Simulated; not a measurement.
# Au, a composed functional: a self-consistent calculation at fixed positions

Program: an electronic-structure code (development build), plane waves with its own PAW datasets. The cell is a known structure type with other elements put in, at an estimated volume. It was generated, and needn't be a real material.

## Input

Lengths are in Å, energies in eV and positions fractional. Keys for the starting density, mixing and convergence are left out.

```yaml
crystal:
  lattice:
    - [0.0, 1.995601, 1.995601]
    - [1.995601, 0.0, 1.995601]
    - [1.995601, 1.995601, 0.0]
  atoms:
    - { symbol: Au, position: [0.0, 0.0, 0.0] }
kpoints:
  mp_grid: { grid: [5, 5, 5], shift: [0, 0, 0] }
magnetization:
  spin_polarized: false
scf:
  occupations: { method: fermi_dirac }
hamiltonian:
  pseudopotentials: { kind: paw }
  xc: { preset: r2scan0, exx: 0.202 }
basis:
  ecutwfc: 500
```

## Result

The hybrid ran on the mesh above. Its free energy and density were then corrected to a 8×8×8 mesh, by adding the change that an r2SCAN run showed between the two meshes.

- Free energy: -13160.9851 eV per cell, -13160.9851 eV per atom (its zero depends on the PAW datasets)
- Valence electrons: 19
- k-points at the start of the run: 10
- Spin: not polarised

Electrons near each atom are the smooth valence density's integral over a sphere (radii in Å: Au 1.40). The spheres may overlap, only waves up to 11 Å⁻¹ are summed, and the values aren't ionic charges.

| Atom | Electrons |
|---|---|
| Au 1 | 18.04 |

Long-wave Fourier components of the smooth valence density, as its integral over the cell times exp(-iG·r), in electrons:

| h k l | d, Å | Re | Im |
|---|---|---|---|
| 0 0 1 | 2.304 | 8.78 | 0.00 |
| 0 1 0 | 2.304 | 8.78 | 0.00 |
| 1 0 0 | 2.304 | 8.78 | 0.00 |
| 1 1 1 | 2.304 | 8.78 | 0.00 |
| 0 1 1 | 1.996 | 7.07 | 0.00 |
| 1 0 1 | 1.996 | 7.07 | 0.00 |
| 1 1 0 | 1.996 | 7.07 | 0.00 |
| 0 1 -1 | 1.411 | 3.15 | 0.00 |
| 1 0 -1 | 1.411 | 3.15 | 0.00 |
| 1 1 2 | 1.411 | 3.15 | 0.00 |
| 1 2 1 | 1.411 | 3.15 | 0.00 |
| 1 -1 0 | 1.411 | 3.15 | 0.00 |
| 2 1 1 | 1.411 | 3.15 | 0.00 |
| 0 1 2 | 1.203 | 1.71 | 0.00 |

This state isn't known to be the ground state.
